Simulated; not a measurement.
# Bi2C4Se4, PBE: a self-consistent calculation at fixed positions

Program: an electronic-structure code (development build), plane waves with its own PAW datasets. The cell is a known structure type with other elements put in, at an estimated volume. It was generated, and needn't be a real material.

## Input

Lengths are in Å, energies in eV and positions fractional. Keys for the starting density, mixing and convergence are left out.

```yaml
crystal:
  lattice:
    - [6.816374, 0.0, 0.0]
    - [0.0, 8.602977, 0.0]
    - [0.0, 0.0, 3.923481]
  atoms:
    - { symbol: Bi, position: [0.5, 0.5, 0.0] }
    - { symbol: Bi, position: [0.0, 0.0, 0.0] }
    - { symbol: C, position: [0.39222, 0.83311, 0.5] }
    - { symbol: C, position: [0.60778, 0.16689, 0.5] }
    - { symbol: C, position: [0.89222, 0.66689, 0.5] }
    - { symbol: C, position: [0.10778, 0.33311, 0.5] }
    - { symbol: Se, position: [0.23025, 0.59445, 0.0] }
    - { symbol: Se, position: [0.76975, 0.40555, 0.0] }
    - { symbol: Se, position: [0.73025, 0.90555, 0.0] }
    - { symbol: Se, position: [0.26975, 0.09445, 0.0] }
kpoints:
  mp_grid: { grid: [3, 2, 5], shift: [0.5, 0.5, 0.5] }
magnetization:
  spin_polarized: false
scf:
  occupations: { method: fermi_dirac }
  lower_state_search: "off"
hamiltonian:
  pseudopotentials: { kind: paw }
  xc: pbe
basis:
  ecutwfc: 420
```

## Result

- Free energy: -47629.3442 eV per cell, -4762.9344 eV per atom (its zero depends on the PAW datasets)
- Energy extrapolated to zero smearing: -47629.1816 eV per cell
- Valence electrons: 110
- k-points at the start of the run: 6
- Spin: not polarised

Electrons near each atom are the smooth valence density's integral over a sphere (radii in Å: Bi 1.40, C 1.06, Se 1.40). The spheres may overlap, only waves up to 11 Å⁻¹ are summed, and the values aren't ionic charges.

| Atom | Electrons |
|---|---|
| Bi 1 | 13.85 |
| Bi 2 | 13.85 |
| C 3 | 2.94 |
| C 4 | 2.94 |
| C 5 | 2.94 |
| C 6 | 2.94 |
| Se 7 | 15.51 |
| Se 8 | 15.51 |
| Se 9 | 15.51 |
| Se 10 | 15.51 |

Long-wave Fourier components of the smooth valence density, as its integral over the cell times exp(-iG·r), in electrons:

| h k l | d, Å | Re | Im |
|---|---|---|---|
| 1 1 0 | 5.343 | 12.6 | 0.00 |
| 1 -1 0 | 5.343 | 12.6 | 0.00 |
| 0 2 0 | 4.301 | 34.4 | 0.00 |
| 0 0 1 | 3.924 | 58.3 | 0.00 |
| 1 2 0 | 3.638 | -38.8 | 0.00 |
| 1 -2 0 | 3.638 | 38.8 | 0.00 |
| 2 0 0 | 3.408 | -25.8 | 0.00 |
| 2 1 0 | 3.169 | -1.87 | 0.00 |
| 2 -1 0 | 3.169 | 1.87 | 0.00 |
| 1 1 1 | 3.162 | 15.6 | 0.00 |
| 1 1 -1 | 3.162 | 15.6 | 0.00 |
| 1 -1 1 | 3.162 | 15.6 | 0.00 |
| 1 -1 -1 | 3.162 | 15.6 | 0.00 |
| 0 2 1 | 2.899 | 35.4 | 0.00 |

This state isn't known to be the ground state.
